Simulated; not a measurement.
# Cs2Cu4Br6, PBE: a self-consistent calculation at fixed positions

Program: an electronic-structure code (development build), plane waves with its own PAW datasets. The cell is strained, with displaced atoms. It was generated, and needn't be a real material.

## Input

Lengths are in Å, energies in eV and positions fractional. Keys for the starting density, mixing and convergence are left out.

```yaml
crystal:
  lattice:
    - [4.815828, 6.023933, 0.020376]
    - [4.876713, -6.072607, 0.047827]
    - [-0.040165, 0.012924, -5.686722]
  atoms:
    - { symbol: Cs, position: [0.669583, 0.317739, 0.74606] }
    - { symbol: Cs, position: [0.319964, 0.688119, 0.23755] }
    - { symbol: Cu, position: [0.86362, 0.839598, 0.99998] }
    - { symbol: Cu, position: [0.158632, 0.167153, 0.477478] }
    - { symbol: Cu, position: [0.164775, 0.171201, 0.996255] }
    - { symbol: Cu, position: [0.83451, 0.844201, 0.485133] }
    - { symbol: Br, position: [0.122071, 0.874373, 0.753756] }
    - { symbol: Br, position: [0.877909, 0.115432, 0.255226] }
    - { symbol: Br, position: [0.607096, 0.849812, 0.760092] }
    - { symbol: Br, position: [0.396288, 0.161582, 0.247407] }
    - { symbol: Br, position: [0.83875, 0.601257, 0.244677] }
    - { symbol: Br, position: [0.161768, 0.415878, 0.746567] }
kpoints:
  mp_grid: { grid: [3, 3, 3], shift: [0.5, 0.5, 0.0] }
magnetization:
  spin_polarized: false
scf:
  occupations: { method: fermi_dirac }
  lower_state_search: "off"
hamiltonian:
  pseudopotentials: { kind: paw }
  xc: pbe
basis:
  ecutwfc: 420
```

## Result

- Free energy: -54550.3819 eV per cell, -4545.8652 eV per atom (its zero depends on the PAW datasets)
- Energy extrapolated to zero smearing: -54550.3819 eV per cell
- Valence electrons: 136
- k-points at the start of the run: 14
- Spin: not polarised

Electrons near each atom are the smooth valence density's integral over a sphere (radii in Å: Cs 1.40, Cu 1.40, Br 1.40). The spheres may overlap, only waves up to 11 Å⁻¹ are summed, and the values aren't ionic charges.

| Atom | Electrons |
|---|---|
| Cs 1 | 6.69 |
| Cs 2 | 6.70 |
| Cu 3 | 18.67 |
| Cu 4 | 18.60 |
| Cu 5 | 18.57 |
| Cu 6 | 18.62 |
| Br 7 | 6.16 |
| Br 8 | 6.22 |
| Br 9 | 6.18 |
| Br 10 | 6.25 |
| Br 11 | 6.22 |
| Br 12 | 6.15 |

Long-wave Fourier components of the smooth valence density, as its integral over the cell times exp(-iG·r), in electrons:

| h k l | d, Å | Re | Im |
|---|---|---|---|
| 0 1 0 | 7.601 | 37.0 | -0.56 |
| 1 0 0 | 7.527 | 39.0 | -1.60 |
| 1 -1 0 | 6.048 | 63.4 | -0.33 |
| 0 0 1 | 5.686 | 1.04 | -3.64 |
| 1 1 0 | 4.846 | -26.3 | 3.33 |
| 0 1 -1 | 4.583 | -0.73 | 3.25 |
| 1 0 -1 | 4.555 | 2.52 | -0.37 |
| 0 1 1 | 4.523 | -0.53 | -1.23 |
| 1 0 1 | 4.519 | 0.78 | -4.66 |
| 1 -1 1 | 4.152 | -1.35 | -7.62 |
| 1 -1 -1 | 4.134 | 1.20 | 0.47 |
| 0 2 0 | 3.800 | -35.1 | 2.23 |
| 2 0 0 | 3.763 | -30.5 | 0.80 |
| 1 -2 0 | 3.736 | 35.4 | 2.11 |

This state isn't known to be the ground state.
